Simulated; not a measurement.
# Cr4Sn8, r2SCAN: a self-consistent calculation at fixed positions

Program: an electronic-structure code (development build), plane waves with its own PAW datasets. The cell is a slab in vacuum. It was generated, and needn't be a real material.

## Input

Lengths are in Å, energies in eV and positions fractional. Keys for the starting density, mixing and convergence are left out.

```yaml
crystal:
  lattice:
    - [5.311263, 0.0, 0.0]
    - [2.738163, -4.743322, 0.0]
    - [0.0, 0.0, 16.926394]
  atoms:
    - { symbol: Cr, position: [0.944964, 0.035598, 0.192437] }
    - { symbol: Cr, position: [0.468459, 0.937033, 0.462022] }
    - { symbol: Cr, position: [0.967717, 0.513588, 0.182704] }
    - { symbol: Cr, position: [0.92164, 0.564868, 0.457617] }
    - { symbol: Sn, position: [0.974083, 0.945983, 0.503674] }
    - { symbol: Sn, position: [0.440703, 0.985938, 0.152795] }
    - { symbol: Sn, position: [0.482978, 0.468097, 0.418848] }
    - { symbol: Sn, position: [0.478471, 0.512736, 0.240393] }
    - { symbol: Sn, position: [0.781947, 0.328433, 0.065225] }
    - { symbol: Sn, position: [0.111694, 0.697171, 0.041116] }
    - { symbol: Sn, position: [0.162821, 0.198122, 0.316676] }
    - { symbol: Sn, position: [0.782937, 0.822276, 0.318002] }
kpoints:
  mp_grid: { grid: [4, 4, 1], shift: [0.5, 0.5, 0.0] }
magnetization:
  spin_polarized: false
scf:
  occupations: { method: methfessel_paxton, width: 0.0538 }
  lower_state_search: "off"
hamiltonian:
  pseudopotentials: { kind: paw }
  xc: r2scan
basis:
  ecutwfc: 500
```

## Result

- Free energy: -61831.1812 eV per cell, -5152.5984 eV per atom (its zero depends on the PAW datasets)
- Energy extrapolated to zero smearing: -61831.1802 eV per cell
- Valence electrons: 168
- k-points at the start of the run: 8
- Spin: not polarised

Electrons near each atom are the smooth valence density's integral over a sphere (radii in Å: Cr 1.40, Sn 1.40). The spheres may overlap, only waves up to 11 Å⁻¹ are summed, and the values aren't ionic charges.

| Atom | Electrons |
|---|---|
| Cr 1 | 13.54 |
| Cr 2 | 13.38 |
| Cr 3 | 13.52 |
| Cr 4 | 13.58 |
| Sn 5 | 12.39 |
| Sn 6 | 12.35 |
| Sn 7 | 12.36 |
| Sn 8 | 12.38 |
| Sn 9 | 12.29 |
| Sn 10 | 12.15 |
| Sn 11 | 12.36 |
| Sn 12 | 12.41 |

Long-wave Fourier components of the smooth valence density, as its integral over the cell times exp(-iG·r), in electrons:

| h k l | d, Å | Re | Im |
|---|---|---|---|
| 0 0 1 | 16.926 | -18.6 | -97.5 |
| 0 0 2 | 8.463 | 9.72 | -5.58 |
| 0 0 3 | 5.642 | -31.6 | -22.1 |
| 0 1 0 | 4.743 | -1.21 | 11.2 |
| 1 1 0 | 4.669 | -3.49 | -1.61 |
| 1 0 0 | 4.600 | 18.7 | 9.79 |
| 0 1 1 | 4.567 | -8.10 | -6.13 |
| 0 1 -1 | 4.567 | -7.29 | -12.3 |
| 1 1 1 | 4.500 | 9.02 | 7.57 |
| 1 1 -1 | 4.500 | 19.5 | -6.54 |
| 1 0 1 | 4.439 | 13.8 | -7.95 |
| 1 0 -1 | 4.439 | 3.67 | 4.96 |
| 0 0 4 | 4.232 | 21.7 | 19.4 |
| 0 1 2 | 4.138 | -4.75 | 7.31 |

This state isn't known to be the ground state.
